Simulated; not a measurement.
# Dy4Bi2Pd3Tl, a composed functional: a self-consistent calculation at fixed positions

Program: an electronic-structure code (development build), plane waves with its own PAW datasets. The cell is a crystal's, with a point defect. It was generated, and needn't be a real material.

## Input

Lengths are in Å, energies in eV and positions fractional. Keys for the starting density, mixing and convergence are left out.

```yaml
crystal:
  lattice:
    - [7.6751, 0.126408, 0.165559]
    - [0.126408, 7.905023, -0.003824]
    - [0.078121, -0.001804, 3.781433]
  atoms:
    - { symbol: Dy, position: [0.149922, 0.676818, 0.509797] }
    - { symbol: Dy, position: [0.338637, 0.142047, 0.461468] }
    - { symbol: Dy, position: [0.847971, 0.326033, 0.50125] }
    - { symbol: Dy, position: [0.67707, 0.820275, 0.467501] }
    - { symbol: Bi, position: [0.006652, 0.99335, 0.979835] }
    - { symbol: Bi, position: [0.505231, 0.507136, 0.986273] }
    - { symbol: Pd, position: [0.354516, 0.88477, 0.979724] }
    - { symbol: Tl, position: [0.117163, 0.379238, 0.995326] }
    - { symbol: Pd, position: [0.62894, 0.122319, 0.989599] }
    - { symbol: Pd, position: [0.862743, 0.623294, 0.005493] }
kpoints:
  mp_grid: { grid: [3, 3, 5], shift: [0.0, 0.0, 0.5] }
magnetization:
  spin_polarized: false
scf:
  occupations: { method: fermi_dirac, width: 0.0169 }
  lower_state_search: "off"
hamiltonian:
  pseudopotentials: { kind: paw }
  xc: { exchange: { slater: 0.35, b88: 0.65 }, correlation: pbe }
basis:
  ecutwfc: 420
```

## Result

- Free energy: -98748.0733 eV per cell, -9874.8073 eV per atom (its zero depends on the PAW datasets)
- Energy extrapolated to zero smearing: -98747.9453 eV per cell
- Valence electrons: 177
- k-points at the start of the run: 23
- Spin: not polarised

Electrons near each atom are the smooth valence density's integral over a sphere (radii in Å: Dy 1.40, Bi 1.40, Pd 1.40, Tl 1.40). The spheres may overlap, only waves up to 11 Å⁻¹ are summed, and the values aren't ionic charges.

| Atom | Electrons |
|---|---|
| Dy 1 | 17.99 |
| Dy 2 | 18.00 |
| Dy 3 | 18.01 |
| Dy 4 | 17.95 |
| Bi 5 | 12.93 |
| Bi 6 | 12.85 |
| Pd 7 | 17.39 |
| Tl 8 | 11.62 |
| Pd 9 | 17.30 |
| Pd 10 | 17.44 |

Long-wave Fourier components of the smooth valence density, as its integral over the cell times exp(-iG·r), in electrons:

| h k l | d, Å | Re | Im |
|---|---|---|---|
| 0 1 0 | 7.902 | 6.98 | 6.78 |
| 1 0 0 | 7.667 | 1.31 | 4.68 |
| 1 1 0 | 5.594 | -19.1 | -4.92 |
| 1 -1 0 | 5.415 | -24.1 | -11.6 |
| 0 2 0 | 3.951 | -7.22 | -7.96 |
| 2 0 0 | 3.833 | -10.5 | 4.39 |
| 0 0 1 | 3.779 | 10.9 | -0.98 |
| 1 2 0 | 3.559 | -9.68 | -3.62 |
| 2 1 0 | 3.494 | 6.09 | -6.01 |
| 1 -2 0 | 3.466 | -0.26 | -8.88 |
| 1 0 1 | 3.448 | -4.05 | 4.97 |
| 0 1 -1 | 3.412 | 3.00 | 3.37 |
| 0 1 1 | 3.406 | 1.34 | 0.64 |
| 2 -1 0 | 3.406 | -17.1 | 4.91 |

This state isn't known to be the ground state.
